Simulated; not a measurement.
# Rh3Ca3Pb3, PBE: a self-consistent calculation at fixed positions

Program: an electronic-structure code (development build), plane waves with its own PAW datasets. The cell is a known structure type with other elements put in, then strained and with its atoms displaced. It was generated, and needn't be a real material.

## Input

Lengths are in Å, energies in eV and positions fractional. Keys for the starting density, mixing and convergence are left out.

```yaml
crystal:
  lattice:
    - [7.373735, -0.193701, -0.012379]
    - [-3.854618, 6.797133, -0.045815]
    - [-0.006127, -0.029723, 3.869008]
  atoms:
    - { symbol: Rh, position: [0.38012, 0.692312, 0.035801] }
    - { symbol: Rh, position: [0.653006, 0.31536, 0.965611] }
    - { symbol: Ca, position: [0.626802, 0.010166, 0.494428] }
    - { symbol: Ca, position: [0.415354, 0.378377, 0.454171] }
    - { symbol: Ca, position: [0.984871, 0.59912, 0.451395] }
    - { symbol: Pb, position: [0.265835, 0.013149, 0.913666] }
    - { symbol: Pb, position: [0.725914, 0.756448, 0.067606] }
    - { symbol: Pb, position: [0.952937, 0.240621, 0.082049] }
    - { symbol: Rh, position: [0.973081, 0.031259, 0.526537] }
kpoints:
  mp_grid: { grid: [3, 3, 5], shift: [0.0, 0.0, 0.0] }
magnetization:
  spin_polarized: false
scf:
  occupations: { method: cold, width: 0.0148 }
  lower_state_search: "off"
hamiltonian:
  pseudopotentials: { kind: paw }
  xc: pbe
basis:
  ecutwfc: 420
```

## Result

- Free energy: -60378.1907 eV per cell, -6708.6879 eV per atom (its zero depends on the PAW datasets)
- Energy extrapolated to zero smearing: -60378.1908 eV per cell
- Valence electrons: 123
- k-points at the start of the run: 23
- Spin: not polarised

Electrons near each atom are the smooth valence density's integral over a sphere (radii in Å: Rh 1.40, Ca 1.40, Pb 1.40). The spheres may overlap, only waves up to 11 Å⁻¹ are summed, and the values aren't ionic charges.

| Atom | Electrons |
|---|---|
| Rh 1 | 16.36 |
| Rh 2 | 16.40 |
| Ca 3 | 8.92 |
| Ca 4 | 8.62 |
| Ca 5 | 8.51 |
| Pb 6 | 12.21 |
| Pb 7 | 12.43 |
| Pb 8 | 12.41 |
| Rh 9 | 16.62 |

Long-wave Fourier components of the smooth valence density, as its integral over the cell times exp(-iG·r), in electrons:

| h k l | d, Å | Re | Im |
|---|---|---|---|
| 0 1 0 | 6.693 | 12.2 | -5.21 |
| 1 -1 0 | 6.598 | 4.72 | 6.78 |
| 1 0 0 | 6.318 | -1.31 | 10.6 |
| 1 -2 0 | 3.906 | 22.6 | 1.80 |
| 0 0 1 | 3.869 | 17.3 | -5.86 |
| 1 1 0 | 3.732 | 20.4 | -7.17 |
| 2 -1 0 | 3.683 | 7.53 | 5.88 |
| 0 1 -1 | 3.372 | -14.1 | -5.02 |
| 0 2 0 | 3.346 | -6.08 | -5.78 |
| 1 -1 1 | 3.344 | -0.95 | -2.11 |
| 1 -1 -1 | 3.331 | -23.5 | 0.13 |
| 0 1 1 | 3.327 | -4.65 | 11.5 |
| 1 0 -1 | 3.315 | -21.7 | 1.74 |
| 2 -2 0 | 3.299 | -6.00 | 6.75 |

This state isn't known to be the ground state.
